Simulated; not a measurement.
# PbCs2Cl6, PBE: a self-consistent calculation at fixed positions

Program: an electronic-structure code (development build), plane waves with its own PAW datasets. The cell is a known structure type with other elements put in, then strained and with its atoms displaced. It was generated, and needn't be a real material.

## Input

Lengths are in Å, energies in eV and positions fractional. Keys for the starting density, mixing and convergence are left out.

```yaml
crystal:
  lattice:
    - [-0.030354, 4.985456, 5.077668]
    - [5.010878, -0.009262, 5.056576]
    - [5.070057, 5.023542, -0.06844]
  atoms:
    - { symbol: Pb, position: [0.993835, 0.997902, 0.002453] }
    - { symbol: Cs, position: [0.241542, 0.245791, 0.25522] }
    - { symbol: Cs, position: [0.755585, 0.743704, 0.749951] }
    - { symbol: Cl, position: [0.760483, 0.242902, 0.245886] }
    - { symbol: Cl, position: [0.236753, 0.763784, 0.235412] }
    - { symbol: Cl, position: [0.244053, 0.757517, 0.755425] }
    - { symbol: Cl, position: [0.753124, 0.240269, 0.771414] }
    - { symbol: Cl, position: [0.233557, 0.244907, 0.757297] }
    - { symbol: Cl, position: [0.75774, 0.761221, 0.246573] }
kpoints:
  mp_grid: { grid: [3, 3, 3], shift: [0.5, 0.5, 0.0] }
magnetization:
  spin_polarized: false
scf:
  occupations: { method: methfessel_paxton, width: 0.1634 }
  lower_state_search: "off"
hamiltonian:
  pseudopotentials: { kind: paw }
  xc: pbe
basis:
  ecutwfc: 420
```

## Result

- Free energy: -29736.0742 eV per cell, -3304.0082 eV per atom (its zero depends on the PAW datasets)
- Energy extrapolated to zero smearing: -29736.0742 eV per cell
- Valence electrons: 74
- k-points at the start of the run: 14
- Spin: not polarised

Electrons near each atom are the smooth valence density's integral over a sphere (radii in Å: Pb 1.40, Cs 1.40, Cl 1.28). The spheres may overlap, only waves up to 11 Å⁻¹ are summed, and the values aren't ionic charges.

| Atom | Electrons |
|---|---|
| Pb 1 | 12.25 |
| Cs 2 | 6.70 |
| Cs 3 | 6.70 |
| Cl 4 | 6.24 |
| Cl 5 | 6.27 |
| Cl 6 | 6.24 |
| Cl 7 | 6.27 |
| Cl 8 | 6.24 |
| Cl 9 | 6.26 |

Long-wave Fourier components of the smooth valence density, as the integral over the cell of the density times exp(-iG·r), in electrons:

| h k l | d, Å | Re | Im |
|---|---|---|---|
| 0 0 1 | 5.900 | 13.3 | -0.20 |
| 1 0 0 | 5.841 | 14.0 | 0.46 |
| 0 1 0 | 5.810 | 13.3 | 0.10 |
| 1 1 1 | 5.796 | 13.5 | 0.35 |
| 1 1 0 | 5.101 | 10.1 | 0.01 |
| 0 1 1 | 5.055 | 9.99 | -0.88 |
| 1 0 1 | 5.009 | 10.2 | 0.19 |
| 1 0 -1 | 3.622 | 8.08 | 0.89 |
| 0 1 -1 | 3.591 | 8.19 | 0.66 |
| 1 1 2 | 3.568 | 8.14 | 0.53 |
| 1 2 1 | 3.559 | 7.99 | 1.16 |
| 2 1 1 | 3.557 | 8.11 | 0.19 |
| 1 -1 0 | 3.548 | 8.00 | 0.16 |
| 1 1 -1 | 3.093 | 8.02 | 0.55 |

This state isn't known to be the ground state.
